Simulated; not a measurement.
# Fe6InGa5Sc, RPBE: a self-consistent calculation at fixed positions

Program: an electronic-structure code (development build), plane waves with its own PAW datasets. The cell is a crystal's, with a point defect. It was generated, and needn't be a real material.

## Input

Lengths are in Å, energies in eV and positions fractional. Keys for the starting density, mixing and convergence are left out.

```yaml
crystal:
  lattice:
    - [0.016214, -0.012735, 5.165914]
    - [4.333745, -4.438255, 2.607551]
    - [4.299858, 4.420955, -2.58026]
  atoms:
    - { symbol: Fe, position: [0.509632, 0.770608, 0.762908] }
    - { symbol: Fe, position: [0.50171, 0.194031, 0.200233] }
    - { symbol: In, position: [0.314353, 0.139678, 0.829612] }
    - { symbol: Ga, position: [0.702743, 0.796341, 0.188464] }
    - { symbol: Ga, position: [0.009185, 0.295134, 0.332696] }
    - { symbol: Ga, position: [0.862313, 0.657279, 0.672766] }
    - { symbol: Sc, position: [0.974901, 0.044059, 0.993839] }
    - { symbol: Ga, position: [0.267926, 0.724008, 0.348497] }
    - { symbol: Ga, position: [0.638753, 0.334024, 0.649705] }
    - { symbol: Fe, position: [0.530327, 0.066521, 0.467459] }
    - { symbol: Fe, position: [0.05254, 0.009206, 0.565498] }
    - { symbol: Fe, position: [0.47587, 0.494847, 0.022928] }
    - { symbol: Fe, position: [0.043025, 0.500186, 0.045806] }
kpoints:
  mp_grid: { grid: [4, 3, 3], shift: [0.0, 0.0, 0.0] }
magnetization:
  spin_polarized: false
scf:
  occupations: { method: fermi_dirac }
  lower_state_search: "off"
hamiltonian:
  pseudopotentials: { kind: paw }
  xc: rpbe
basis:
  ecutwfc: 420
```

## Result

- Free energy: -53594.2788 eV per cell, -4122.6368 eV per atom (its zero depends on the PAW datasets)
- Energy extrapolated to zero smearing: -53593.9794 eV per cell
- Valence electrons: 185
- k-points at the start of the run: 19
- Spin: not polarised

Electrons near each atom are the smooth valence density's integral over a sphere (radii in Å: Fe 1.40, In 1.40, Ga 1.40, Sc 1.40). The spheres may overlap, only waves up to 11 Å⁻¹ are summed, and the values aren't ionic charges.

| Atom | Electrons |
|---|---|
| Fe 1 | 16.32 |
| Fe 2 | 16.29 |
| In 3 | 12.34 |
| Ga 4 | 12.28 |
| Ga 5 | 12.17 |
| Ga 6 | 12.49 |
| Sc 7 | 9.58 |
| Ga 8 | 12.16 |
| Ga 9 | 12.30 |
| Fe 10 | 16.33 |
| Fe 11 | 16.39 |
| Fe 12 | 15.63 |
| Fe 13 | 15.89 |

Long-wave Fourier components of the smooth valence density, as its integral over the cell times exp(-iG·r), in electrons:

| h k l | d, Å | Re | Im |
|---|---|---|---|
| 0 1 0 | 6.191 | 7.71 | -6.47 |
| 0 0 1 | 6.166 | 0.66 | -3.24 |
| 1 1 -1 | 4.471 | -29.8 | 0.23 |
| 1 0 0 | 4.451 | -17.3 | 1.09 |
| 1 1 0 | 4.445 | -10.4 | -2.10 |
| 0 1 -1 | 4.423 | -18.0 | -2.32 |
| 1 0 -1 | 4.421 | 1.95 | -2.68 |
| 0 1 1 | 4.317 | -39.7 | 4.53 |
| 1 2 -1 | 3.145 | -22.2 | -24.2 |
| 1 1 -2 | 3.130 | 7.51 | 15.3 |
| 1 0 1 | 3.126 | -8.63 | -6.13 |
| 1 -1 0 | 3.123 | 0.94 | -5.68 |
| 1 2 0 | 3.117 | 12.8 | -6.61 |
| 1 1 1 | 3.104 | 11.8 | 11.9 |

This state isn't known to be the ground state.
